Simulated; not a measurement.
# Sr2ZnN2, a composed functional: a self-consistent calculation at fixed positions

Program: an electronic-structure code (development build), plane waves with its own PAW datasets. The cell is disordered. It was generated, and needn't be a real material.

## Input

Lengths are in Å, energies in eV and positions fractional. Keys for the starting density, mixing and convergence are left out.

```yaml
crystal:
  lattice:
    - [4.558869, 0.264407, 0.662024]
    - [1.229586, 4.204818, 0.058337]
    - [0.185552, -1.415031, 5.283195]
  atoms:
    - { symbol: Sr, position: [0.922632, 0.654743, 0.073313] }
    - { symbol: Sr, position: [0.435019, 0.440353, 0.458229] }
    - { symbol: Zn, position: [0.593092, 0.219723, 0.896738] }
    - { symbol: "N", position: [0.820942, 0.73388, 0.60641] }
    - { symbol: "N", position: [0.346516, 0.919419, 0.020422] }
kpoints:
  mp_grid: { grid: [4, 5, 4], shift: [0.5, 0.0, 0.5] }
magnetization:
  spin_polarized: false
scf:
  occupations: { method: fermi_dirac, width: 0.0791 }
  lower_state_search: "off"
hamiltonian:
  pseudopotentials: { kind: paw }
  xc: { exchange: rpw86, correlation: pbe }
basis:
  ecutwfc: 420
```

## Result

- Free energy: -11287.6181 eV per cell, -2257.5236 eV per atom (its zero depends on the PAW datasets)
- Energy extrapolated to zero smearing: -11287.5785 eV per cell
- Valence electrons: 42
- k-points at the start of the run: 40
- Spin: not polarised

Electrons near each atom are the smooth valence density's integral over a sphere (radii in Å: Sr 1.40, Zn 1.40, N 1.02). The spheres may overlap, only waves up to 11 Å⁻¹ are summed, and the values aren't ionic charges.

| Atom | Electrons |
|---|---|
| Sr 1 | 8.16 |
| Sr 2 | 8.10 |
| Zn 3 | 11.39 |
| N 4 | 4.58 |
| N 5 | 4.52 |

Long-wave Fourier components of the smooth valence density, as the integral over the cell of the density times exp(-iG·r), in electrons:

| h k l | d, Å | Re | Im |
|---|---|---|---|
| 0 0 1 | 5.157 | 8.74 | 3.41 |
| 1 0 0 | 4.207 | -8.87 | 6.25 |
| 0 1 0 | 3.941 | -4.10 | -0.34 |
| 1 0 1 | 3.760 | -5.40 | -1.61 |
| 0 1 -1 | 3.712 | 2.61 | -5.42 |
| 1 1 0 | 3.663 | -1.55 | 12.6 |
| 1 1 -1 | 3.070 | 2.00 | -0.45 |
| 1 0 -1 | 2.918 | 3.50 | 5.71 |
| 1 1 1 | 2.909 | -5.79 | 1.77 |
| 0 1 1 | 2.758 | 9.90 | -0.33 |
| 0 0 2 | 2.579 | 11.3 | 2.57 |
| 1 -1 1 | 2.564 | -10.3 | -10.1 |
| 0 1 -2 | 2.532 | -15.0 | -0.32 |
| 1 0 2 | 2.499 | -3.92 | -11.6 |

This state isn't known to be the ground state.
